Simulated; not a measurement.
# La2B4C4, a composed functional: a self-consistent calculation at fixed positions

Program: an electronic-structure code (development build), plane waves with its own PAW datasets. The cell is a slab in vacuum. It was generated, and needn't be a real material.

## Input

Lengths are in Å, energies in eV and positions fractional. Keys for the starting density, mixing and convergence are left out.

```yaml
crystal:
  lattice:
    - [6.77099, 0.0, 0.0]
    - [2.470297, 6.111566, 0.0]
    - [0.0, 0.0, 11.519021]
  atoms:
    - { symbol: La, position: [0.066808, 0.085322, 0.076079] }
    - { symbol: La, position: [0.575954, 0.585913, 0.071651] }
    - { symbol: B, position: [0.642632, 0.146501, 0.003729] }
    - { symbol: B, position: [0.936661, 0.718857, 0.070932] }
    - { symbol: B, position: [0.499837, 0.016471, 0.144584] }
    - { symbol: B, position: [0.20827, 0.446651, 0.075409] }
    - { symbol: C, position: [0.999049, 0.50732, 0.152968] }
    - { symbol: C, position: [0.735049, 0.919779, 0.072653] }
    - { symbol: C, position: [0.395521, 0.929873, 0.244339] }
    - { symbol: C, position: [0.416213, 0.238176, 0.072496] }
kpoints:
  mp_grid: { grid: [3, 3, 1], shift: [0.5, 0.0, 0.0] }
magnetization:
  spin_polarized: false
scf:
  occupations: { method: fermi_dirac }
  lower_state_search: "off"
hamiltonian:
  pseudopotentials: { kind: paw }
  xc: { exchange: r2scan, correlation: pbe }
basis:
  ecutwfc: 500
```

## Result

- Free energy: -14153.5740 eV per cell, -1415.3574 eV per atom (its zero depends on the PAW datasets)
- Energy extrapolated to zero smearing: -14153.4978 eV per cell
- Valence electrons: 50
- k-points at the start of the run: 5
- Spin: not polarised

Electrons near each atom are the smooth valence density's integral over a sphere (radii in Å: La 1.40, B 1.15, C 1.06). The spheres may overlap, only waves up to 11 Å⁻¹ are summed, and the values aren't ionic charges.

| Atom | Electrons |
|---|---|
| La 1 | 8.13 |
| La 2 | 8.13 |
| B 3 | 3.09 |
| B 4 | 3.31 |
| B 5 | 3.51 |
| B 6 | 3.21 |
| C 7 | 3.85 |
| C 8 | 4.20 |
| C 9 | 3.49 |
| C 10 | 4.18 |

Long-wave Fourier components of the smooth valence density, as its integral over the cell times exp(-iG·r), in electrons:

| h k l | d, Å | Re | Im |
|---|---|---|---|
| 0 0 1 | 11.519 | 36.8 | -24.6 |
| 1 0 0 | 6.278 | -3.51 | 0.51 |
| 0 1 0 | 6.112 | 4.17 | -0.75 |
| 0 0 2 | 5.760 | 13.9 | -28.1 |
| 1 1 0 | 5.537 | -5.20 | -3.34 |
| 1 0 1 | 5.512 | -3.39 | 4.45 |
| 1 0 -1 | 5.512 | 0.73 | 0.91 |
| 0 1 1 | 5.399 | 2.72 | -4.75 |
| 0 1 -1 | 5.399 | 0.05 | 0.42 |
| 1 1 1 | 4.991 | -5.57 | 5.66 |
| 1 1 -1 | 4.991 | 2.70 | -5.31 |
| 1 0 2 | 4.244 | 0.40 | 3.72 |
| 1 0 -2 | 4.244 | -0.26 | 4.89 |
| 0 1 2 | 4.191 | -1.10 | -3.04 |

This state isn't known to be the ground state.
